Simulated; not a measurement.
# Li2PbSiS4, r2SCAN: a self-consistent calculation at fixed positions

Program: an electronic-structure code (development build), plane waves with its own PAW datasets. The cell is strained, with displaced atoms. It was generated, and needn't be a real material.

## Input

Lengths are in Å, energies in eV and positions fractional. Keys for the starting density, mixing and convergence are left out.

```yaml
crystal:
  lattice:
    - [-3.2294, 3.225314, 3.902044]
    - [3.224182, -3.21467, 3.88879]
    - [3.256068, 3.241338, -3.89315]
  atoms:
    - { symbol: Li, position: [0.753441, 0.25457, 0.489817] }
    - { symbol: Li, position: [0.252453, 0.740152, 0.485199] }
    - { symbol: Pb, position: [0.52066, 0.501179, 0.016675] }
    - { symbol: Si, position: [0.997759, 0.028175, 0.981999] }
    - { symbol: S, position: [0.336036, 0.339905, 0.385824] }
    - { symbol: S, position: [0.655964, 0.016546, 0.977903] }
    - { symbol: S, position: [0.944823, 0.979793, 0.603258] }
    - { symbol: S, position: [0.038299, 0.641203, 0.010431] }
kpoints:
  mp_grid: { grid: [4, 4, 4], shift: [0.0, 0.0, 0.5] }
magnetization:
  spin_polarized: false
scf:
  occupations: { method: fermi_dirac }
  lower_state_search: "off"
hamiltonian:
  pseudopotentials: { kind: paw }
  xc: r2scan
basis:
  ecutwfc: 500
```

## Result

- Free energy: -16601.4710 eV per cell, -2075.1839 eV per atom (its zero depends on the PAW datasets)
- Energy extrapolated to zero smearing: -16601.4710 eV per cell
- Valence electrons: 48
- k-points at the start of the run: 32
- Spin: not polarised

Electrons near each atom are the smooth valence density's integral over a sphere (radii in Å: Li 1.40, Pb 1.40, Si 1.40, S 1.32). The spheres may overlap, only waves up to 11 Å⁻¹ are summed, and the values aren't ionic charges.

| Atom | Electrons |
|---|---|
| Li 1 | 2.82 |
| Li 2 | 2.86 |
| Pb 3 | 11.76 |
| Si 4 | 4.11 |
| S 5 | 5.48 |
| S 6 | 5.54 |
| S 7 | 5.52 |
| S 8 | 5.32 |

Long-wave Fourier components of the smooth valence density, as its integral over the cell times exp(-iG·r), in electrons:

| h k l | d, Å | Re | Im |
|---|---|---|---|
| 1 0 -1 | 4.985 | -3.81 | 0.92 |
| 1 0 0 | 4.982 | -4.34 | 1.72 |
| 0 1 0 | 4.979 | -4.82 | -0.54 |
| 0 1 -1 | 4.969 | -5.82 | -1.34 |
| 0 0 1 | 4.596 | 9.72 | -1.10 |
| 1 -1 0 | 4.559 | 9.97 | 1.08 |
| 1 1 -1 | 3.895 | 0.97 | -0.55 |
| 1 -1 -1 | 3.240 | 4.82 | -0.25 |
| 1 -1 1 | 3.233 | 2.99 | -1.71 |
| 1 1 0 | 2.973 | 10.8 | 7.14 |
| 1 1 -2 | 2.970 | 11.6 | 8.46 |
| 2 0 -1 | 2.966 | 11.7 | -10.0 |
| 0 2 -1 | 2.957 | 11.6 | -7.98 |
| 0 1 1 | 2.723 | -7.14 | 5.94 |

This state isn't known to be the ground state.
